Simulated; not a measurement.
# Se6Al4, PBEsol: a self-consistent calculation at fixed positions

Program: an electronic-structure code (development build), plane waves with its own PAW datasets. The cell is strained, with displaced atoms. It was generated, and needn't be a real material.

## Input

Lengths are in Å, energies in eV and positions fractional. Keys for the starting density, mixing and convergence are left out.

```yaml
crystal:
  lattice:
    - [0.013211, 6.547967, 0.058746]
    - [5.714173, -3.26252, 0.002237]
    - [3.669906, -0.04729, -6.172757]
  atoms:
    - { symbol: Se, position: [0.783127, 0.354719, 0.98316] }
    - { symbol: Se, position: [0.591203, 0.328499, 0.511504] }
    - { symbol: Se, position: [0.055844, 0.999412, 0.985607] }
    - { symbol: Se, position: [0.908411, 0.971284, 0.516942] }
    - { symbol: Se, position: [0.406703, 0.641713, 0.025211] }
    - { symbol: Se, position: [0.262829, 0.689831, 0.515848] }
    - { symbol: Al, position: [0.465626, 0.089345, 0.878254] }
    - { symbol: Al, position: [0.616721, 0.075229, 0.369907] }
    - { symbol: Al, position: [0.114834, 0.41464, 0.872818] }
    - { symbol: Al, position: [0.282773, 0.411377, 0.35913] }
kpoints:
  mp_grid: { grid: [4, 4, 3], shift: [0.5, 0.5, 0.0] }
magnetization:
  spin_polarized: false
scf:
  occupations: { method: fermi_dirac }
  lower_state_search: "off"
hamiltonian:
  pseudopotentials: { kind: paw }
  xc: pbesol
basis:
  ecutwfc: 420
```

## Result

- Free energy: -34648.8361 eV per cell, -3464.8836 eV per atom (its zero depends on the PAW datasets)
- Energy extrapolated to zero smearing: -34648.8358 eV per cell
- Valence electrons: 108
- k-points at the start of the run: 24
- Spin: not polarised

Electrons near each atom are the smooth valence density's integral over a sphere (radii in Å: Se 1.40, Al 1.40). The spheres may overlap, only waves up to 11 Å⁻¹ are summed, and the values aren't ionic charges.

| Atom | Electrons |
|---|---|
| Se 1 | 15.38 |
| Se 2 | 15.26 |
| Se 3 | 15.09 |
| Se 4 | 15.07 |
| Se 5 | 15.38 |
| Se 6 | 15.35 |
| Al 7 | 2.32 |
| Al 8 | 2.47 |
| Al 9 | 2.84 |
| Al 10 | 2.51 |

Long-wave Fourier components of the smooth valence density, as its integral over the cell times exp(-iG·r), in electrons:

| h k l | d, Å | Re | Im |
|---|---|---|---|
| 0 0 1 | 6.192 | -0.02 | 4.40 |
| 1 0 0 | 5.487 | 1.54 | 0.37 |
| 1 -1 0 | 5.424 | -0.81 | 2.77 |
| 0 1 1 | 5.422 | -3.12 | -1.37 |
| 0 1 0 | 4.933 | -1.04 | -0.10 |
| 1 -1 -1 | 4.844 | -1.98 | 5.43 |
| 1 0 1 | 4.789 | 4.51 | 3.38 |
| 1 0 -1 | 3.652 | 6.95 | -4.06 |
| 1 -1 1 | 3.592 | 5.02 | 3.45 |
| 0 1 2 | 3.555 | 6.84 | 4.48 |
| 1 1 1 | 3.300 | -1.01 | -31.5 |
| 1 -2 -1 | 3.289 | 0.58 | -37.1 |
| 2 -1 0 | 3.274 | 37.7 | -0.23 |
| 0 1 -1 | 3.157 | -6.22 | -4.61 |

This state isn't known to be the ground state.
